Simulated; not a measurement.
# ORb2, PBE: a self-consistent calculation at fixed positions

Program: an electronic-structure code (development build), plane waves with its own PAW datasets. The cell is a known structure type with other elements put in, at an estimated volume. It was generated, and needn't be a real material.

## Input

Lengths are in Å, energies in eV and positions fractional. Keys for the starting density, mixing and convergence are left out.

```yaml
crystal:
  lattice:
    - [0.0, 3.457462, 3.457462]
    - [3.457462, 0.0, 3.457462]
    - [3.457462, 3.457462, 0.0]
  atoms:
    - { symbol: O, position: [0.0, 0.0, 0.0] }
    - { symbol: Rb, position: [0.25, 0.25, 0.25] }
    - { symbol: Rb, position: [0.75, 0.75, 0.75] }
kpoints:
  mp_grid: { grid: [5, 5, 5], shift: [0.0, 0.0, 0.0] }
magnetization:
  spin_polarized: false
scf:
  occupations: { method: fermi_dirac }
  lower_state_search: "off"
hamiltonian:
  pseudopotentials: { kind: paw }
  xc: pbe
basis:
  ecutwfc: 420
```

## Result

- Free energy: -7102.3478 eV per cell, -2367.4493 eV per atom (its zero depends on the PAW datasets)
- Energy extrapolated to zero smearing: -7102.3476 eV per cell
- Valence electrons: 24
- k-points at the start of the run: 10
- Spin: not polarised

Electrons near each atom are the smooth valence density's integral over a sphere (radii in Å: O 0.95, Rb 1.40). The spheres may overlap, only waves up to 11 Å⁻¹ are summed, and the values aren't ionic charges.

| Atom | Electrons |
|---|---|
| O 1 | 5.48 |
| Rb 2 | 7.50 |
| Rb 3 | 7.50 |

Long-wave Fourier components of the smooth valence density, as its integral over the cell times exp(-iG·r), in electrons:

| h k l | d, Å | Re | Im |
|---|---|---|---|
| 0 0 1 | 3.992 | 5.53 | 0.00 |
| 0 1 0 | 3.992 | 5.53 | 0.00 |
| 1 0 0 | 3.992 | 5.53 | 0.00 |
| 1 1 1 | 3.992 | 5.53 | 0.00 |
| 0 1 1 | 3.458 | -4.80 | 0.00 |
| 1 0 1 | 3.458 | -4.80 | 0.00 |
| 1 1 0 | 3.458 | -4.80 | 0.00 |
| 0 1 -1 | 2.445 | 9.78 | 0.00 |
| 1 0 -1 | 2.445 | 9.78 | 0.00 |
| 1 1 2 | 2.445 | 9.78 | 0.00 |
| 1 2 1 | 2.445 | 9.78 | 0.00 |
| 1 -1 0 | 2.445 | 9.78 | 0.00 |
| 2 1 1 | 2.445 | 9.78 | 0.00 |
| 0 1 2 | 2.085 | 3.07 | 0.00 |

This state isn't known to be the ground state.
